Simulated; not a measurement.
# Cr2Ho2O8, PBE: a self-consistent calculation at fixed positions

Program: an electronic-structure code (development build), plane waves with its own PAW datasets. The cell is strained, with displaced atoms. It was generated, and needn't be a real material.

## Input

Lengths are in Å, energies in eV and positions fractional. Keys for the starting density, mixing and convergence are left out.

```yaml
crystal:
  lattice:
    - [-0.003255, 4.968612, 0.049676]
    - [5.153864, -0.003255, 0.071418]
    - [2.49487, 2.42673, -5.548026]
  atoms:
    - { symbol: Cr, position: [0.393696, 0.113922, 0.736447] }
    - { symbol: Cr, position: [0.632562, 0.889637, 0.231257] }
    - { symbol: Ho, position: [0.877804, 0.615477, 0.765233] }
    - { symbol: Ho, position: [0.134983, 0.368611, 0.239641] }
    - { symbol: O, position: [0.198538, 0.326041, 0.606798] }
    - { symbol: O, position: [0.851343, 0.1769, 0.079527] }
    - { symbol: O, position: [0.698411, 0.071945, 0.585707] }
    - { symbol: O, position: [0.557394, 0.720213, 0.10064] }
    - { symbol: O, position: [0.797527, 0.639377, 0.411299] }
    - { symbol: O, position: [0.192567, 0.814641, 0.868704] }
    - { symbol: O, position: [0.295559, 0.956927, 0.412728] }
    - { symbol: O, position: [0.440191, 0.295659, 0.892257] }
kpoints:
  mp_grid: { grid: [4, 4, 3], shift: [0.0, 0.0, 0.5] }
magnetization:
  spin_polarized: false
scf:
  occupations: { method: fermi_dirac }
  lower_state_search: "off"
hamiltonian:
  pseudopotentials: { kind: paw }
  xc: pbe
basis:
  ecutwfc: 420
```

## Result

- Free energy: -33936.7719 eV per cell, -2828.0643 eV per atom (its zero depends on the PAW datasets)
- Energy extrapolated to zero smearing: -33936.0386 eV per cell
- Valence electrons: 118
- k-points at the start of the run: 26
- Spin: not polarised

Electrons near each atom are the smooth valence density's integral over a sphere (radii in Å: Cr 1.40, Ho 1.40, O 0.95). The spheres may overlap, only waves up to 11 Å⁻¹ are summed, and the values aren't ionic charges.

| Atom | Electrons |
|---|---|
| Cr 1 | 17.38 |
| Cr 2 | 16.57 |
| Ho 3 | 18.92 |
| Ho 4 | 18.92 |
| O 5 | 5.74 |
| O 6 | 5.84 |
| O 7 | 5.87 |
| O 8 | 5.87 |
| O 9 | 5.63 |
| O 10 | 5.85 |
| O 11 | 5.67 |
| O 12 | 5.74 |

Long-wave Fourier components of the smooth valence density, as its integral over the cell times exp(-iG·r), in electrons:

| h k l | d, Å | Re | Im |
|---|---|---|---|
| 0 0 1 | 5.606 | 2.04 | 2.08 |
| 0 1 0 | 4.733 | -0.76 | -2.71 |
| 0 1 1 | 4.632 | -5.13 | 0.86 |
| 1 0 0 | 4.576 | 1.89 | -0.45 |
| 1 0 1 | 4.509 | -2.26 | 1.37 |
| 1 -1 0 | 3.579 | -2.04 | 0.05 |
| 1 1 1 | 3.573 | 0.18 | 1.43 |
| 0 1 -1 | 3.067 | -2.33 | 2.70 |
| 1 1 0 | 3.061 | -46.3 | -0.58 |
| 1 -1 1 | 3.024 | 46.6 | -0.17 |
| 1 0 -1 | 3.016 | -1.82 | 2.01 |
| 1 -1 -1 | 3.010 | -45.9 | 8.83 |
| 0 1 2 | 2.986 | -3.55 | -4.77 |
| 1 1 2 | 2.968 | 45.1 | 1.27 |

This state isn't known to be the ground state.
